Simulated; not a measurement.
# Ag6Te4Rb2, a composed functional: a self-consistent calculation at fixed positions

Program: an electronic-structure code (development build), plane waves with its own PAW datasets. The cell is disordered. It was generated, and needn't be a real material.

## Input

Lengths are in Å, energies in eV and positions fractional. Keys for the starting density, mixing and convergence are left out.

```yaml
crystal:
  lattice:
    - [7.095465, 0.944924, -0.042728]
    - [-0.092175, 6.348153, -0.375391]
    - [1.581019, 0.370834, 8.306903]
  atoms:
    - { symbol: Ag, position: [0.977246, 0.263237, 0.709827] }
    - { symbol: Ag, position: [0.643569, 0.062004, 0.891329] }
    - { symbol: Te, position: [0.666779, 0.656095, 0.316893] }
    - { symbol: Te, position: [0.347477, 0.435261, 0.898052] }
    - { symbol: Te, position: [0.348868, 0.020351, 0.712067] }
    - { symbol: Te, position: [0.761293, 0.263357, 0.467972] }
    - { symbol: Ag, position: [0.393571, 0.803248, 0.117032] }
    - { symbol: Ag, position: [0.114766, 0.683077, 0.693192] }
    - { symbol: Rb, position: [0.997813, 0.146676, 0.089526] }
    - { symbol: Rb, position: [0.331761, 0.294245, 0.370548] }
    - { symbol: Ag, position: [0.039, 0.763514, 0.365125] }
    - { symbol: Ag, position: [0.78711, 0.612871, 0.955855] }
kpoints:
  mp_grid: { grid: [3, 3, 2], shift: [0.5, 0.5, 0.0] }
magnetization:
  spin_polarized: false
scf:
  occupations: { method: fermi_dirac, width: 0.0518 }
  lower_state_search: "off"
hamiltonian:
  pseudopotentials: { kind: paw }
  xc:
    exchange: { pbe: { weight: 1.0, kappa: 0.891, mu: 0.2505 } }
    correlation: lda
basis:
  ecutwfc: 420
```

## Result

- Free energy: -80950.7381 eV per cell, -6745.8948 eV per atom (its zero depends on the PAW datasets)
- Energy extrapolated to zero smearing: -80950.7124 eV per cell
- Valence electrons: 196
- k-points at the start of the run: 10
- Spin: not polarised

Electrons near each atom are the smooth valence density's integral over a sphere (radii in Å: Ag 1.40, Te 1.40, Rb 1.40). The spheres may overlap, only waves up to 11 Å⁻¹ are summed, and the values aren't ionic charges.

| Atom | Electrons |
|---|---|
| Ag 1 | 18.00 |
| Ag 2 | 17.96 |
| Te 3 | 14.08 |
| Te 4 | 14.06 |
| Te 5 | 14.11 |
| Te 6 | 14.13 |
| Ag 7 | 17.97 |
| Ag 8 | 17.95 |
| Rb 9 | 7.52 |
| Rb 10 | 7.50 |
| Ag 11 | 17.94 |
| Ag 12 | 17.92 |

Long-wave Fourier components of the smooth valence density, as its integral over the cell times exp(-iG·r), in electrons:

| h k l | d, Å | Re | Im |
|---|---|---|---|
| 0 0 1 | 8.311 | 10.9 | 21.7 |
| 1 0 0 | 6.981 | 8.03 | 3.50 |
| 0 1 0 | 6.311 | -4.01 | 14.2 |
| 1 0 1 | 5.923 | -16.2 | 15.6 |
| 0 1 -1 | 5.125 | -28.5 | 4.09 |
| 1 1 0 | 4.997 | -0.87 | -5.54 |
| 0 1 1 | 4.933 | 31.0 | 14.6 |
| 1 0 -1 | 4.910 | -37.8 | -7.00 |
| 1 1 1 | 4.493 | -29.5 | -19.3 |
| 1 -1 0 | 4.419 | -25.7 | -6.45 |
| 1 -1 1 | 4.164 | 1.59 | -5.83 |
| 0 0 2 | 4.156 | -11.1 | 25.5 |
| 1 1 -1 | 4.099 | -3.75 | 3.05 |
| 1 0 2 | 3.909 | -44.2 | 18.9 |

This state isn't known to be the ground state.
